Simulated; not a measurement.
# Ni2, r2SCAN: a self-consistent calculation at fixed positions

Program: an electronic-structure code (development build), plane waves with its own PAW datasets. The cell is a known structure type with other elements put in, at an estimated volume. It was generated, and needn't be a real material.

## Input

Lengths are in Å, energies in eV and positions fractional. Keys for the starting density, mixing and convergence are left out.

```yaml
crystal:
  lattice:
    - [1.742598, 1.742598, 3.485196]
    - [-1.742598, 1.742598, 0.0]
    - [1.742598, 1.742598, 0.0]
  atoms:
    - { symbol: Ni, position: [0.0, 0.0, 0.0], spin: 2.0 }
    - { symbol: Ni, position: [0.5, 0.5, 0.0], spin: 2.0 }
kpoints:
  mp_grid: { grid: [5, 7, 9], shift: [0.0, 0.5, 0.5] }
magnetization:
  spin_polarized: true
scf:
  occupations: { method: fermi_dirac, width: 0.0662 }
hamiltonian:
  pseudopotentials: { kind: paw }
  xc: r2scan
basis:
  ecutwfc: 500
```

## Result

- Free energy: -11690.6018 eV per cell, -5845.3009 eV per atom (its zero depends on the PAW datasets)
- Energy extrapolated to zero smearing: -11690.5843 eV per cell
- Valence electrons: 36
- k-points at the start of the run: 92
- Spin: collinear
- Total spin moment of the cell: about 1.4 μB

Electrons near each atom are the smooth valence density's integral over a sphere (radii in Å: Ni 1.38). The spheres may overlap, only waves up to 11 Å⁻¹ are summed, and the values aren't ionic charges. The spin moments are the program's own, from other spheres that don't overlap.

| Atom | Electrons | Spin moment, μB |
|---|---|---|
| Ni 1 | 18.12 | 0.77 |
| Ni 2 | 18.12 | 0.77 |

Long-wave Fourier components of the smooth valence density, as its integral over the cell times exp(-iG·r), in electrons:

| h k l | d, Å | Re | Im |
|---|---|---|---|
| 0 0 1 | 2.012 | 21.0 | 0.00 |
| 2 0 1 | 2.012 | 21.0 | 0.00 |
| 1 1 0 | 2.012 | 21.0 | 0.00 |
| 1 -1 0 | 2.012 | 21.0 | 0.00 |
| 1 1 1 | 1.743 | 18.5 | 0.00 |
| 1 -1 1 | 1.743 | 18.5 | 0.00 |
| 2 0 0 | 1.743 | 18.5 | 0.00 |
| 2 0 2 | 1.232 | 11.8 | 0.00 |
| 3 1 1 | 1.232 | 11.8 | 0.00 |
| 3 -1 1 | 1.232 | 11.8 | 0.00 |
| 0 2 0 | 1.232 | 11.8 | 0.00 |
| 1 1 -1 | 1.232 | 11.8 | 0.00 |
| 1 -1 -1 | 1.232 | 11.8 | 0.00 |
| 1 -1 2 | 1.051 | 8.67 | 0.00 |

This state isn't known to be the ground state.
